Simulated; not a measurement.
# InCs2F6, r2SCAN: a self-consistent calculation at fixed positions

Program: an electronic-structure code (development build), plane waves with its own PAW datasets. The cell is a known structure type with other elements put in, at an estimated volume. It was generated, and needn't be a real material.

## Input

Lengths are in Å, energies in eV and positions fractional. Keys for the starting density, mixing and convergence are left out.

```yaml
crystal:
  lattice:
    - [0.0, 4.517271, 4.517271]
    - [4.517271, 0.0, 4.517271]
    - [4.517271, 4.517271, 0.0]
  atoms:
    - { symbol: In, position: [0.0, 0.0, 0.0] }
    - { symbol: Cs, position: [0.25, 0.25, 0.25] }
    - { symbol: Cs, position: [0.75, 0.75, 0.75] }
    - { symbol: F, position: [0.8, 0.2, 0.2] }
    - { symbol: F, position: [0.2, 0.8, 0.2] }
    - { symbol: F, position: [0.2, 0.8, 0.8] }
    - { symbol: F, position: [0.8, 0.2, 0.8] }
    - { symbol: F, position: [0.2, 0.2, 0.8] }
    - { symbol: F, position: [0.8, 0.8, 0.2] }
kpoints:
  mp_grid: { grid: [4, 4, 4], shift: [0.0, 0.0, 0.0] }
magnetization:
  spin_polarized: false
scf:
  occupations: { method: gaussian, width: 0.046 }
  lower_state_search: "off"
hamiltonian:
  pseudopotentials: { kind: paw }
  xc: r2scan
basis:
  ecutwfc: 500
```

## Result

- Free energy: -21843.8139 eV per cell, -2427.0904 eV per atom (its zero depends on the PAW datasets)
- Energy extrapolated to zero smearing: -21843.7999 eV per cell
- Valence electrons: 73
- k-points at the start of the run: 8
- Spin: not polarised

Electrons near each atom are the smooth valence density's integral over a sphere (radii in Å: In 1.40, Cs 1.40, F 0.96). The spheres may overlap, only waves up to 11 Å⁻¹ are summed, and the values aren't ionic charges.

| Atom | Electrons |
|---|---|
| In 1 | 14.17 |
| Cs 2 | 6.69 |
| Cs 3 | 6.69 |
| F 4 | 6.81 |
| F 5 | 6.81 |
| F 6 | 6.81 |
| F 7 | 6.81 |
| F 8 | 6.81 |
| F 9 | 6.81 |

Long-wave Fourier components of the smooth valence density, as its integral over the cell times exp(-iG·r), in electrons:

| h k l | d, Å | Re | Im |
|---|---|---|---|
| 0 0 1 | 5.216 | 22.4 | 0.00 |
| 0 1 0 | 5.216 | 22.4 | 0.00 |
| 1 0 0 | 5.216 | 22.4 | 0.00 |
| 1 1 1 | 5.216 | 22.4 | 0.00 |
| 0 1 1 | 4.517 | 14.3 | 0.00 |
| 1 0 1 | 4.517 | 14.3 | 0.00 |
| 1 1 0 | 4.517 | 14.3 | 0.00 |
| 0 1 -1 | 3.194 | 7.53 | 0.00 |
| 1 0 -1 | 3.194 | 7.53 | 0.00 |
| 1 1 2 | 3.194 | 7.53 | 0.00 |
| 1 -1 0 | 3.194 | 7.53 | 0.00 |
| 1 2 1 | 3.194 | 7.53 | 0.00 |
| 2 1 1 | 3.194 | 7.53 | 0.00 |
| 0 1 2 | 2.724 | 4.87 | 0.00 |

This state isn't known to be the ground state.
